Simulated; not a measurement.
# AgBr, r2SCAN: a self-consistent calculation at fixed positions

Program: an electronic-structure code (development build), plane waves with its own PAW datasets. The cell matches entry 9011682 of the Crystallography Open Database, at 0.998 times its volume per atom.

## Input

Lengths are in Å, energies in eV and positions fractional. Keys for the starting density, mixing and convergence are left out.

```yaml
crystal:
  lattice:
    - [0.0, 2.884174, 2.884174]
    - [2.884174, 0.0, 2.884174]
    - [2.884174, 2.884174, 0.0]
  atoms:
    - { symbol: Ag, position: [0.5, 0.5, 0.5] }
    - { symbol: Br, position: [0.0, 0.0, 0.0] }
kpoints:
  mp_grid: { grid: [5, 5, 5], shift: [0.0, 0.0, 0.0] }
magnetization:
  spin_polarized: false
scf:
  occupations: { method: fermi_dirac }
  lower_state_search: "off"
hamiltonian:
  pseudopotentials: { kind: paw }
  xc: r2scan
basis:
  ecutwfc: 500
```

## Result

- Free energy: -10397.7110 eV per cell, -5198.8555 eV per atom (its zero depends on the PAW datasets)
- Energy extrapolated to zero smearing: -10397.7110 eV per cell
- Valence electrons: 26
- k-points at the start of the run: 10
- Spin: not polarised

Electrons near each atom are the smooth valence density's integral over a sphere (radii in Å: Ag 1.40, Br 1.40). The spheres may overlap, only waves up to 11 Å⁻¹ are summed, and the values aren't ionic charges.

| Atom | Electrons |
|---|---|
| Ag 1 | 17.87 |
| Br 2 | 6.11 |

Long-wave Fourier components of the smooth valence density, as its integral over the cell times exp(-iG·r), in electrons:

| h k l | d, Å | Re | Im |
|---|---|---|---|
| 0 0 1 | 3.330 | -10.2 | 0.00 |
| 0 1 0 | 3.330 | -10.2 | 0.00 |
| 1 0 0 | 3.330 | -10.2 | 0.00 |
| 1 1 1 | 3.330 | -10.2 | 0.00 |
| 0 1 1 | 2.884 | 15.0 | 0.00 |
| 1 0 1 | 2.884 | 15.0 | 0.00 |
| 1 1 0 | 2.884 | 15.0 | 0.00 |
| 0 1 -1 | 2.039 | 9.55 | 0.00 |
| 1 0 -1 | 2.039 | 9.55 | 0.00 |
| 1 1 2 | 2.039 | 9.55 | 0.00 |
| 1 2 1 | 2.039 | 9.55 | 0.00 |
| 1 -1 0 | 2.039 | 9.55 | 0.00 |
| 2 1 1 | 2.039 | 9.55 | 0.00 |
| 0 1 2 | 1.739 | -6.63 | 0.00 |

This state isn't known to be the ground state.
